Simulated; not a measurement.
# Zn2Na2Sn2, r2SCAN: a self-consistent calculation at fixed positions

Program: an electronic-structure code (development build), plane waves with its own PAW datasets. The cell is a known structure type with other elements put in, at an estimated volume. It was generated, and needn't be a real material.

## Input

Lengths are in Å, energies in eV and positions fractional. Keys for the starting density, mixing and convergence are left out.

```yaml
crystal:
  lattice:
    - [4.336926, 0.0, 0.0]
    - [0.0, 4.336926, 0.0]
    - [0.0, 0.0, 7.31612]
  atoms:
    - { symbol: Zn, position: [0.75, 0.25, 0.5] }
    - { symbol: Zn, position: [0.25, 0.75, 0.5] }
    - { symbol: Na, position: [0.25, 0.25, 0.153] }
    - { symbol: Na, position: [0.75, 0.75, 0.847] }
    - { symbol: Sn, position: [0.25, 0.25, 0.721] }
    - { symbol: Sn, position: [0.75, 0.75, 0.279] }
kpoints:
  mp_grid: { grid: [4, 4, 3], shift: [0.0, 0.0, 0.0] }
magnetization:
  spin_polarized: false
scf:
  occupations: { method: fermi_dirac }
  lower_state_search: "off"
hamiltonian:
  pseudopotentials: { kind: paw }
  xc: r2scan
basis:
  ecutwfc: 500
```

## Result

- Free energy: -21706.7520 eV per cell, -3617.7920 eV per atom (its zero depends on the PAW datasets)
- Energy extrapolated to zero smearing: -21706.7203 eV per cell
- Valence electrons: 70
- k-points at the start of the run: 12
- Spin: not polarised

Electrons near each atom are the smooth valence density's integral over a sphere (radii in Å: Zn 1.40, Na 1.40, Sn 1.40). The spheres may overlap, only waves up to 11 Å⁻¹ are summed, and the values aren't ionic charges.

| Atom | Electrons |
|---|---|
| Zn 1 | 11.29 |
| Zn 2 | 11.29 |
| Na 3 | 8.26 |
| Na 4 | 8.26 |
| Sn 5 | 12.35 |
| Sn 6 | 12.35 |

Long-wave Fourier components of the smooth valence density, as its integral over the cell times exp(-iG·r), in electrons:

| h k l | d, Å | Re | Im |
|---|---|---|---|
| 0 0 1 | 7.316 | -17.3 | 0.00 |
| 0 1 1 | 3.731 | 7.21 | 0.00 |
| 0 1 -1 | 3.731 | -7.21 | 0.00 |
| 1 0 1 | 3.731 | 7.21 | 0.00 |
| 1 0 -1 | 3.731 | -7.21 | 0.00 |
| 0 0 2 | 3.658 | -4.18 | 0.00 |
| 1 1 0 | 3.067 | -12.9 | 0.00 |
| 1 -1 0 | 3.067 | 12.9 | 0.00 |
| 1 1 1 | 2.828 | -21.0 | 0.00 |
| 1 1 -1 | 2.828 | -21.0 | 0.00 |
| 1 -1 1 | 2.828 | 21.0 | 0.00 |
| 1 -1 -1 | 2.828 | 21.0 | 0.00 |
| 0 1 2 | 2.796 | -17.5 | 0.00 |
| 0 1 -2 | 2.796 | 17.5 | 0.00 |

This state isn't known to be the ground state.
